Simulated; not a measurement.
# Fe2C2O6, PBE +U: a self-consistent calculation at fixed positions

Program: an electronic-structure code (development build), plane waves with its own PAW datasets. The cell matches entry 9016491 of the Crystallography Open Database, at 1.044 times its volume per atom.

## Input

Lengths are in Å, energies in eV and positions fractional. Keys for the starting density, mixing and convergence are left out.

```yaml
crystal:
  lattice:
    - [2.33690278, 1.34921516, 4.87467674]
    - [-2.33690278, 1.34921516, 4.87467674]
    - [0.0, -2.69842017, 4.87467674]
  atoms:
    - { symbol: Fe, position: [0.0, 0.0, 0.0] }
    - { symbol: Fe, position: [0.5, 0.5, 0.5] }
    - { symbol: C, position: [0.25, 0.25, 0.25] }
    - { symbol: C, position: [0.75, 0.75, 0.75] }
    - { symbol: O, position: [0.5264, 0.9736, 0.25] }
    - { symbol: O, position: [0.25, 0.5264, 0.9736] }
    - { symbol: O, position: [0.9736, 0.25, 0.5264] }
    - { symbol: O, position: [0.4736, 0.0264, 0.75] }
    - { symbol: O, position: [0.75, 0.4736, 0.0264] }
    - { symbol: O, position: [0.0264, 0.75, 0.4736] }
kpoints:
  mp_grid: { grid: [5, 5, 5], shift: [0.0, 0.0, 0.0] }
magnetization:
  spin_polarized: true
scf:
  occupations: { method: fermi_dirac }
hamiltonian:
  pseudopotentials: { kind: paw }
  xc: pbe
  hubbard:
    projectors: all-electron-ortho-atomic
    sites: [{ species: Fe, l: d, u_eff: 2.81 }]
basis:
  ecutwfc: 420
```

## Result

- Free energy: -12863.1249 eV per cell, -1286.3125 eV per atom (its zero depends on the PAW datasets)
- Energy extrapolated to zero smearing: -12863.1249 eV per cell
- Valence electrons: 76
- k-points at the start of the run: 63 (the crystal's symmetry wasn't imposed)
- Spin: collinear
- Total spin moment of the cell: about 0.0 μB

Electrons near each atom are the smooth valence density's integral over a sphere (radii in Å: Fe 1.40, C 1.06, O 0.95). The spheres may overlap, only waves up to 11 Å⁻¹ are summed, and the values aren't ionic charges. The spin moments are the program's own, from other spheres that don't overlap.

| Atom | Electrons | Spin moment, μB |
|---|---|---|
| Fe 1 | 15.49 | -3.40 |
| Fe 2 | 15.49 | 3.40 |
| C 3 | 5.89 | 0.00 |
| C 4 | 5.89 | 0.00 |
| O 5 | 6.00 | 0.00 |
| O 6 | 6.00 | 0.00 |
| O 7 | 6.00 | 0.00 |
| O 8 | 6.00 | 0.00 |
| O 9 | 6.00 | 0.00 |
| O 10 | 6.00 | 0.00 |

Long-wave Fourier components of the smooth valence density, as its integral over the cell times exp(-iG·r), in electrons:

| h k l | d, Å | Re | Im |
|---|---|---|---|
| 0 1 0 | 3.901 | 0.03 | 0.00 |
| 0 0 1 | 3.901 | -0.03 | 0.00 |
| 1 1 0 | 3.541 | 13.3 | 0.00 |
| 0 1 1 | 3.541 | 13.2 | 0.00 |
| 1 0 1 | 3.541 | 13.3 | 0.00 |
| 1 2 1 | 2.713 | 30.5 | 0.00 |
| 2 1 1 | 2.713 | 30.5 | 0.00 |
| 1 1 2 | 2.713 | 30.5 | 0.00 |
| 2 2 2 | 2.437 | -5.94 | 0.00 |
| 2 2 1 | 2.371 | 0.19 | 0.00 |
| 2 1 2 | 2.371 | -0.18 | 0.00 |
| 0 1 -1 | 2.337 | 12.8 | 0.00 |
| 1 0 -1 | 2.337 | 12.7 | 0.00 |
| 1 -1 0 | 2.337 | 12.7 | 0.00 |

This state isn't known to be the ground state.
